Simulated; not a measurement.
# O2GdRb, HSE06: a self-consistent calculation at fixed positions

Program: an electronic-structure code (development build), plane waves with its own PAW datasets. The cell is a known structure type with other elements put in, at an estimated volume. It was generated, and needn't be a real material.

## Input

Lengths are in Å, energies in eV and positions fractional. Keys for the starting density, mixing and convergence are left out.

```yaml
crystal:
  lattice:
    - [3.4681468, 0.0, 0.0]
    - [-1.7340734, 3.0035055, 0.0]
    - [-1.7340734, 1.00116817, 6.50068465]
  atoms:
    - { symbol: O, position: [0.223, 0.777, 0.669] }
    - { symbol: O, position: [0.777, 0.223, 0.331] }
    - { symbol: Gd, position: [0.5, 0.5, 0.5], spin: 7.0 }
    - { symbol: Rb, position: [0.0, 0.0, 0.0] }
kpoints:
  mp_grid: { grid: [2, 2, 1], shift: [0, 0, 0] }
magnetization:
  spin_polarized: true
scf:
  occupations: { method: fermi_dirac }
hamiltonian:
  pseudopotentials: { kind: paw }
  xc: hse06
basis:
  ecutwfc: 420
```

## Result

The hybrid ran on the mesh above. Its free energy and density were then corrected to a 6×6×3 mesh, by adding the change that a PBE run showed between the two meshes.

- Free energy: -13744.6598 eV per cell, -3436.1649 eV per atom (its zero depends on the PAW datasets)
- Valence electrons: 39
- k-points at the start of the run: 3
- Spin: collinear
- Total spin moment of the cell: about 7.0 μB

Electrons near each atom are the smooth valence density's integral over a sphere (radii in Å: O 0.95, Gd 1.40, Rb 1.40). The spheres may overlap, only waves up to 11 Å⁻¹ are summed, and the values aren't ionic charges. The spin moments are the program's own, from other spheres that don't overlap.

| Atom | Electrons | Spin moment, μB |
|---|---|---|
| O 1 | 5.74 | 0.00 |
| O 2 | 5.74 | 0.00 |
| Gd 3 | 15.93 | 6.85 |
| Rb 4 | 7.52 | 0.00 |

Long-wave Fourier components of the smooth valence density, as its integral over the cell times exp(-iG·r), in electrons:

| h k l | d, Å | Re | Im |
|---|---|---|---|
| 0 0 1 | 6.501 | -13.9 | 0.00 |
| 0 0 2 | 3.250 | 10.6 | 0.00 |
| 1 0 0 | 2.969 | -4.64 | 0.00 |
| 1 -1 -1 | 2.969 | -4.64 | 0.00 |
| 0 1 0 | 2.969 | -4.64 | 0.00 |
| 1 0 -1 | 2.870 | 5.51 | 0.00 |
| 1 -1 0 | 2.870 | 5.51 | 0.00 |
| 0 1 1 | 2.870 | 5.51 | 0.00 |
| 1 0 1 | 2.557 | 18.7 | 0.00 |
| 1 -1 -2 | 2.557 | 18.7 | 0.00 |
| 0 1 -1 | 2.557 | 18.7 | 0.00 |
| 0 1 2 | 2.380 | 0.19 | 0.00 |
| 1 0 -2 | 2.380 | 0.19 | 0.00 |
| 1 -1 1 | 2.380 | 0.19 | 0.00 |

This state isn't known to be the ground state.
